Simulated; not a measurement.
# Cl4Be, revPBE: a self-consistent calculation at fixed positions

Program: an electronic-structure code (development build), plane waves with its own PAW datasets. The cell is a crystal's, with a point defect. It was generated, and needn't be a real material.

## Input

Lengths are in Å, energies in eV and positions fractional. Keys for the starting density, mixing and convergence are left out.

```yaml
crystal:
  lattice:
    - [0.036973, 0.080644, 5.18099]
    - [5.31586, 0.049591, 0.037383]
    - [2.685455, 4.81693, -2.496151]
  atoms:
    - { symbol: Cl, position: [0.103289, 0.088171, 0.220676] }
    - { symbol: Cl, position: [0.886201, 0.888193, 0.785202] }
    - { symbol: Cl, position: [0.38855, 0.312898, 0.764571] }
    - { symbol: Cl, position: [0.608533, 0.68542, 0.211477] }
    - { symbol: Be, position: [0.228847, 0.016116, 0.981483] }
kpoints:
  mp_grid: { grid: [4, 4, 4], shift: [0.0, 0.5, 0.0] }
magnetization:
  spin_polarized: false
scf:
  occupations: { method: fermi_dirac, width: 0.0149 }
  lower_state_search: "off"
hamiltonian:
  pseudopotentials: { kind: paw }
  xc: revpbe
basis:
  ecutwfc: 420
```

## Result

- Free energy: -4424.3661 eV per cell, -884.8732 eV per atom (its zero depends on the PAW datasets)
- Energy extrapolated to zero smearing: -4424.3580 eV per cell
- Valence electrons: 30
- k-points at the start of the run: 32
- Spin: not polarised

Electrons near each atom are the smooth valence density's integral over a sphere (radii in Å: Cl 1.28, Be 1.31). The spheres may overlap, only waves up to 11 Å⁻¹ are summed, and the values aren't ionic charges.

| Atom | Electrons |
|---|---|
| Cl 1 | 6.11 |
| Cl 2 | 6.08 |
| Cl 3 | 6.10 |
| Cl 4 | 6.04 |
| Be 5 | 2.62 |

Long-wave Fourier components of the smooth valence density, as its integral over the cell times exp(-iG·r), in electrons:

| h k l | d, Å | Re | Im |
|---|---|---|---|
| 0 0 1 | 4.830 | 5.05 | 0.21 |
| 0 1 1 | 4.693 | 5.54 | 0.47 |
| 1 0 0 | 4.624 | 0.20 | -0.90 |
| 0 1 0 | 4.620 | 5.40 | 0.48 |
| 1 0 -1 | 4.506 | 0.21 | -0.12 |
| 1 1 0 | 3.735 | -0.24 | -0.57 |
| 1 -1 -1 | 3.684 | -0.36 | -0.64 |
| 1 1 1 | 3.006 | -12.9 | -1.68 |
| 1 -1 0 | 2.942 | 12.8 | -0.76 |
| 1 -1 -2 | 2.916 | -12.4 | 0.50 |
| 1 1 -1 | 2.905 | 12.4 | -0.02 |
| 0 1 2 | 2.777 | -1.60 | 0.44 |
| 1 0 1 | 2.773 | 0.34 | -0.21 |
| 0 1 -1 | 2.732 | -1.11 | 0.72 |

This state isn't known to be the ground state.
